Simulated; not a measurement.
# Co2O4H4, r2SCAN: a self-consistent calculation at fixed positions

Program: an electronic-structure code (development build), plane waves with its own PAW datasets. The cell is a known structure type with other elements put in, at an estimated volume. It was generated, and needn't be a real material.

## Input

Lengths are in Å, energies in eV and positions fractional. Keys for the starting density, mixing and convergence are left out.

```yaml
crystal:
  lattice:
    - [0.0, 5.58518994, 0.0]
    - [-1.61230685, 2.79259497, 4.44500602]
    - [1.61230685, 2.79259497, 4.44500602]
  atoms:
    - { symbol: Co, position: [0.0, 0.0, 0.0] }
    - { symbol: Co, position: [0.5, 0.5, 0.5] }
    - { symbol: O, position: [0.22035, 0.11305, 0.11295] }
    - { symbol: O, position: [0.72035, 0.61305, 0.61295] }
    - { symbol: O, position: [0.27965, 0.38695, 0.38705] }
    - { symbol: O, position: [0.77965, 0.88695, 0.88705] }
    - { symbol: H, position: [0.11035, 0.22305, 0.22295] }
    - { symbol: H, position: [0.61035, 0.72305, 0.72295] }
    - { symbol: H, position: [0.38965, 0.27695, 0.27705] }
    - { symbol: H, position: [0.88965, 0.77695, 0.77705] }
kpoints:
  mp_grid: { grid: [4, 6, 6], shift: [0.5, 0.5, 0.5] }
magnetization:
  spin_polarized: true
scf:
  occupations: { method: fermi_dirac }
hamiltonian:
  pseudopotentials: { kind: paw }
  xc: r2scan
total_charge: -2
basis:
  ecutwfc: 500
```

## Result

- Free energy: -12583.1667 eV per cell, -1258.3167 eV per atom (its zero depends on the PAW datasets)
- Energy extrapolated to zero smearing: -12583.1483 eV per cell
- Valence electrons: 64
- k-points at the start of the run: 72
- Spin: collinear
- Total spin moment of the cell: about 4.1 μB

Electrons near each atom are the smooth valence density's integral over a sphere (radii in Å: Co 1.39, O 0.95, H 0.66). The spheres may overlap, only waves up to 11 Å⁻¹ are summed, and the values aren't ionic charges. The spin moments are the program's own, from other spheres that don't overlap.

| Atom | Electrons | Spin moment, μB |
|---|---|---|
| Co 1 | 16.93 | 1.81 |
| Co 2 | 16.93 | 1.81 |
| O 3 | 5.95 | 0.03 |
| O 4 | 5.95 | 0.03 |
| O 5 | 5.95 | 0.03 |
| O 6 | 5.95 | 0.03 |
| H 7 | 1.06 | 0.00 |
| H 8 | 1.06 | 0.00 |
| H 9 | 1.06 | 0.00 |
| H 10 | 1.06 | 0.00 |

Long-wave Fourier components of the smooth valence density, as its integral over the cell times exp(-iG·r), in electrons:

| h k l | d, Å | Re | Im |
|---|---|---|---|
| 0 1 1 | 4.445 | 29.9 | 0.00 |
| 1 0 1 | 2.793 | 15.0 | 0.00 |
| 1 1 0 | 2.793 | 15.0 | 0.00 |
| 2 1 1 | 2.793 | 15.0 | 0.00 |
| 1 0 -1 | 2.365 | 35.2 | 0.00 |
| 1 1 2 | 2.365 | 8.58 | 0.00 |
| 1 2 1 | 2.365 | 8.59 | 0.00 |
| 1 -1 0 | 2.365 | 35.2 | 0.00 |
| 2 0 0 | 2.365 | 8.58 | 0.00 |
| 2 2 2 | 2.365 | 35.2 | 0.00 |
| 0 2 2 | 2.223 | 8.64 | 0.00 |
| 1 3 2 | 1.739 | 19.7 | 0.00 |
| 1 2 3 | 1.739 | 19.7 | 0.00 |
| 1 -2 -1 | 1.739 | 23.1 | 0.00 |

This state isn't known to be the ground state.
